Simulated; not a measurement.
# In4F8Cd2, PBE: a self-consistent calculation at fixed positions

Program: an electronic-structure code (development build), plane waves with its own PAW datasets. The cell is a known structure type with other elements put in, then strained and with its atoms displaced. It was generated, and needn't be a real material.

## Input

Lengths are in Å, energies in eV and positions fractional. Keys for the starting density, mixing and convergence are left out.

```yaml
crystal:
  lattice:
    - [0.164589, 4.8838, 4.979854]
    - [4.981488, 0.288009, 4.856434]
    - [4.975551, 4.754443, 0.293946]
  atoms:
    - { symbol: In, position: [0.645757, 0.605568, 0.631796] }
    - { symbol: In, position: [0.115696, 0.654829, 0.623584] }
    - { symbol: In, position: [0.616797, 0.642153, 0.110843] }
    - { symbol: In, position: [0.622942, 0.134104, 0.62361] }
    - { symbol: F, position: [0.863762, 0.876988, 0.858559] }
    - { symbol: F, position: [0.849627, 0.372814, 0.387121] }
    - { symbol: F, position: [0.841802, 0.886559, 0.425208] }
    - { symbol: F, position: [0.382071, 0.863226, 0.377266] }
    - { symbol: F, position: [0.392644, 0.860397, 0.847648] }
    - { symbol: F, position: [0.403681, 0.350227, 0.392677] }
    - { symbol: F, position: [0.852001, 0.425593, 0.845158] }
    - { symbol: F, position: [0.381221, 0.392176, 0.853126] }
    - { symbol: Cd, position: [0.003043, 0.012669, 0.97329] }
    - { symbol: Cd, position: [0.238967, 0.264595, 0.226177] }
kpoints:
  mp_grid: { grid: [3, 4, 4], shift: [0.0, 0.0, 0.5] }
magnetization:
  spin_polarized: false
scf:
  occupations: { method: fermi_dirac }
  lower_state_search: "off"
hamiltonian:
  pseudopotentials: { kind: paw }
  xc: pbe
basis:
  ecutwfc: 420
```

## Result

- Free energy: -45363.1548 eV per cell, -3240.2253 eV per atom (its zero depends on the PAW datasets)
- Energy extrapolated to zero smearing: -45363.0799 eV per cell
- Valence electrons: 148
- k-points at the start of the run: 24
- Spin: not polarised

Electrons near each atom are the smooth valence density's integral over a sphere (radii in Å: In 1.40, F 0.96, Cd 1.40). The spheres may overlap, only waves up to 11 Å⁻¹ are summed, and the values aren't ionic charges.

| Atom | Electrons |
|---|---|
| In 1 | 11.56 |
| In 2 | 11.49 |
| In 3 | 11.46 |
| In 4 | 11.54 |
| F 5 | 6.74 |
| F 6 | 6.72 |
| F 7 | 6.72 |
| F 8 | 6.72 |
| F 9 | 6.72 |
| F 10 | 6.70 |
| F 11 | 6.77 |
| F 12 | 6.76 |
| Cd 13 | 18.67 |
| Cd 14 | 18.80 |

Long-wave Fourier components of the smooth valence density, as its integral over the cell times exp(-iG·r), in electrons:

| h k l | d, Å | Re | Im |
|---|---|---|---|
| 1 1 1 | 5.807 | -2.51 | 2.06 |
| 1 0 0 | 5.553 | -0.04 | 2.53 |
| 0 1 0 | 5.349 | 0.50 | -1.13 |
| 0 0 1 | 5.344 | 0.45 | 6.70 |
| 0 1 1 | 4.892 | -5.01 | 1.01 |
| 1 1 0 | 4.755 | 0.93 | -1.28 |
| 1 0 1 | 4.660 | -3.40 | -1.61 |
| 2 1 1 | 3.484 | 29.7 | 5.56 |
| 1 2 1 | 3.468 | 28.9 | -2.49 |
| 1 1 2 | 3.427 | 28.8 | 10.9 |
| 1 0 -1 | 3.355 | 29.6 | -7.14 |
| 1 -1 0 | 3.323 | 28.5 | -1.08 |
| 0 1 -1 | 3.192 | 27.9 | -1.85 |
| 1 2 2 | 3.009 | 25.5 | -17.3 |

This state isn't known to be the ground state.
